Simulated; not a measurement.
# HfNi2Sn, a composed functional: a self-consistent calculation at fixed positions

Program: an electronic-structure code (development build), plane waves with its own PAW datasets. The cell is a known structure type with other elements put in, then strained and with its atoms displaced. It was generated, and needn't be a real material.

## Input

Lengths are in Å, energies in eV and positions fractional. Keys for the starting density, mixing and convergence are left out.

```yaml
crystal:
  lattice:
    - [-6.9e-05, 3.132644, 3.135928]
    - [3.13048, -0.001775, 3.137634]
    - [3.131414, 3.135284, -0.002709]
  atoms:
    - { symbol: Hf, position: [0.987183, 0.026375, 0.014369] }
    - { symbol: Ni, position: [0.252023, 0.246721, 0.256087] }
    - { symbol: Ni, position: [0.74011, 0.75878, 0.766404] }
    - { symbol: Sn, position: [0.500561, 0.514625, 0.487092] }
kpoints:
  mp_grid: { grid: [5, 5, 5], shift: [0.0, 0.0, 0.0] }
magnetization:
  spin_polarized: false
scf:
  occupations: { method: fermi_dirac, width: 0.1056 }
  lower_state_search: "off"
hamiltonian:
  pseudopotentials: { kind: paw }
  xc: { exchange: slater, correlation: pbe }
basis:
  ecutwfc: 420
```

## Result

- Free energy: -32704.4174 eV per cell, -8176.1044 eV per atom (its zero depends on the PAW datasets)
- Energy extrapolated to zero smearing: -32704.3889 eV per cell
- Valence electrons: 76
- k-points at the start of the run: 63
- Spin: not polarised

Electrons near each atom are the smooth valence density's integral over a sphere (radii in Å: Hf 1.40, Ni 1.38, Sn 1.40). The spheres may overlap, only waves up to 11 Å⁻¹ are summed, and the values aren't ionic charges.

| Atom | Electrons |
|---|---|
| Hf 1 | 24.09 |
| Ni 2 | 17.89 |
| Ni 3 | 17.89 |
| Sn 4 | 12.49 |

Long-wave Fourier components of the smooth valence density, as the integral over the cell of the density times exp(-iG·r), in electrons:

| h k l | d, Å | Re | Im |
|---|---|---|---|
| 0 0 1 | 3.622 | 10.9 | -2.58 |
| 0 1 0 | 3.621 | 10.9 | -2.36 |
| 1 0 0 | 3.618 | 8.79 | 1.57 |
| 1 1 1 | 3.618 | 8.69 | -3.20 |
| 1 1 0 | 3.138 | -1.61 | -2.55 |
| 1 0 1 | 3.135 | -1.51 | 1.77 |
| 0 1 1 | 3.131 | -1.94 | -2.20 |
| 0 1 -1 | 2.219 | 41.9 | -0.82 |
| 1 0 -1 | 2.217 | 41.7 | 3.95 |
| 2 1 1 | 2.216 | 41.9 | -2.25 |
| 1 2 1 | 2.216 | 41.1 | -6.94 |
| 1 1 2 | 2.216 | 41.3 | -6.16 |
| 1 -1 0 | 2.215 | 41.5 | 4.75 |
| 1 1 -1 | 1.893 | 5.95 | 0.85 |

This state isn't known to be the ground state. Spin polarisation was switched off, and a magnetic state may lie much lower.
